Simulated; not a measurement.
# Li2CaF8Hf, PBE: a self-consistent calculation at fixed positions

Program: an electronic-structure code (development build), plane waves with its own PAW datasets. The cell is strained, with displaced atoms. It was generated, and needn't be a real material.

## Input

Lengths are in Å, energies in eV and positions fractional. Keys for the starting density, mixing and convergence are left out.

```yaml
crystal:
  lattice:
    - [-0.035935, 5.233205, 0.0445]
    - [5.09558, -0.035935, 0.115043]
    - [2.411262, 2.552775, -4.98392]
  atoms:
    - { symbol: Li, position: [0.526378, 0.503272, 0.988214] }
    - { symbol: Ca, position: [0.96993, 0.985692, 0.02612] }
    - { symbol: F, position: [0.579199, 0.706865, 0.1571] }
    - { symbol: F, position: [0.32757, 0.711377, 0.798837] }
    - { symbol: F, position: [0.259735, 0.1124, 0.178745] }
    - { symbol: F, position: [0.860519, 0.441559, 0.835497] }
    - { symbol: F, position: [0.042613, 0.63105, 0.35001] }
    - { symbol: F, position: [0.376268, 0.377727, 0.645682] }
    - { symbol: F, position: [0.628831, 0.024498, 0.376063] }
    - { symbol: F, position: [0.993531, 0.03781, 0.633612] }
    - { symbol: Hf, position: [0.230585, 0.745419, 0.492799] }
    - { symbol: Li, position: [0.726517, 0.20755, 0.525178] }
kpoints:
  mp_grid: { grid: [4, 4, 4], shift: [0.5, 0.5, 0.5] }
magnetization:
  spin_polarized: false
scf:
  occupations: { method: methfessel_paxton, width: 0.0285 }
  lower_state_search: "off"
hamiltonian:
  pseudopotentials: { kind: paw }
  xc: pbe
basis:
  ecutwfc: 420
```

## Result

- Free energy: -24433.0384 eV per cell, -2036.0865 eV per atom (its zero depends on the PAW datasets)
- Energy extrapolated to zero smearing: -24433.0384 eV per cell
- Valence electrons: 98
- k-points at the start of the run: 32
- Spin: not polarised

Electrons near each atom are the smooth valence density's integral over a sphere (radii in Å: Li 1.40, Ca 1.40, F 0.96, Hf 1.40). The spheres may overlap, only waves up to 11 Å⁻¹ are summed, and the values aren't ionic charges.

| Atom | Electrons |
|---|---|
| Li 1 | 4.34 |
| Ca 2 | 8.66 |
| F 3 | 6.78 |
| F 4 | 6.78 |
| F 5 | 6.78 |
| F 6 | 6.77 |
| F 7 | 6.92 |
| F 8 | 6.77 |
| F 9 | 6.78 |
| F 10 | 6.76 |
| Hf 11 | 24.74 |
| Li 12 | 3.80 |

Long-wave Fourier components of the smooth valence density, as its integral over the cell times exp(-iG·r), in electrons:

| h k l | d, Å | Re | Im |
|---|---|---|---|
| 0 0 1 | 5.059 | -19.1 | -0.95 |
| 1 0 0 | 4.682 | 5.87 | -22.5 |
| 0 1 0 | 4.635 | 4.37 | 23.4 |
| 1 0 1 | 4.614 | 0.84 | 24.0 |
| 0 1 1 | 4.466 | 5.80 | -24.8 |
| 1 -1 0 | 3.676 | -12.7 | 1.64 |
| 1 1 1 | 3.623 | -12.7 | -3.80 |
| 1 1 0 | 3.011 | 24.5 | 2.50 |
| 1 -1 1 | 3.003 | 22.2 | 0.57 |
| 1 -1 -1 | 2.945 | 27.9 | -0.67 |
| 1 1 2 | 2.884 | 17.5 | 3.93 |
| 0 1 -1 | 2.873 | -6.73 | -2.15 |
| 1 0 -1 | 2.858 | -3.52 | 13.1 |
| 1 0 2 | 2.812 | -0.11 | -3.77 |

This state isn't known to be the ground state.
